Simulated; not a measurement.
# In2ZnTe4, ωPBEh: a self-consistent calculation at fixed positions

Program: an electronic-structure code (development build), plane waves with its own PAW datasets. The cell is strained, with displaced atoms. It was generated, and needn't be a real material.

## Input

Lengths are in Å, energies in eV and positions fractional. Keys for the starting density, mixing and convergence are left out.

```yaml
crystal:
  lattice:
    - [-0.005389, 5.931529, -0.009454]
    - [5.934922, -0.005389, -0.002151]
    - [2.966917, 2.972521, -5.956914]
  atoms:
    - { symbol: In, position: [0.490777, 0.525773, 0.992997] }
    - { symbol: In, position: [0.714798, 0.225908, 0.526945] }
    - { symbol: Zn, position: [0.016281, 0.010355, 0.005776] }
    - { symbol: Te, position: [0.396588, 0.318132, 0.739183] }
    - { symbol: Te, position: [0.63325, 0.123377, 0.225532] }
    - { symbol: Te, position: [0.881909, 0.875742, 0.729379] }
    - { symbol: Te, position: [0.086508, 0.589728, 0.269256] }
kpoints:
  mp_grid: { grid: [2, 2, 2], shift: [0, 0, 0] }
magnetization:
  spin_polarized: false
scf:
  occupations: { method: fermi_dirac, width: 0.063 }
hamiltonian:
  pseudopotentials: { kind: paw }
  xc: wpbeh
basis:
  ecutwfc: 420
```

## Result

The hybrid ran on the mesh above. Its free energy and density were then corrected to a 4×4×3 mesh, by adding the change that a PBE run showed between the two meshes.

- Free energy: -42438.1899 eV per cell, -6062.5986 eV per atom (its zero depends on the PAW datasets)
- Valence electrons: 102
- k-points at the start of the run: 8
- Spin: not polarised

Electrons near each atom are the smooth valence density's integral over a sphere (radii in Å: In 1.40, Zn 1.40, Te 1.40). The spheres may overlap, only waves up to 11 Å⁻¹ are summed, and the values aren't ionic charges.

| Atom | Electrons |
|---|---|
| In 1 | 11.67 |
| In 2 | 12.29 |
| Zn 3 | 11.48 |
| Te 4 | 14.70 |
| Te 5 | 14.29 |
| Te 6 | 14.35 |
| Te 7 | 14.36 |

Long-wave Fourier components of the smooth valence density, as its integral over the cell times exp(-iG·r), in electrons:

| h k l | d, Å | Re | Im |
|---|---|---|---|
| 0 0 1 | 5.951 | 8.57 | 2.03 |
| 1 0 1 | 5.316 | -0.80 | -14.5 |
| 0 1 1 | 5.313 | 2.74 | 13.6 |
| 0 1 0 | 5.310 | 3.80 | -14.2 |
| 1 0 0 | 5.302 | -0.74 | 12.5 |
| 1 -1 0 | 4.199 | 7.97 | -4.53 |
| 1 1 1 | 4.192 | 9.30 | -3.57 |
| 1 -1 1 | 3.434 | 28.9 | 41.6 |
| 1 1 2 | 3.431 | 36.5 | -42.4 |
| 1 -1 -1 | 3.428 | 17.3 | -36.6 |
| 1 1 0 | 3.422 | 18.9 | 41.3 |
| 1 0 2 | 3.303 | 4.95 | 5.93 |
| 0 1 2 | 3.299 | -5.14 | -10.2 |
| 0 1 -1 | 3.297 | -0.67 | 2.67 |

This state isn't known to be the ground state.
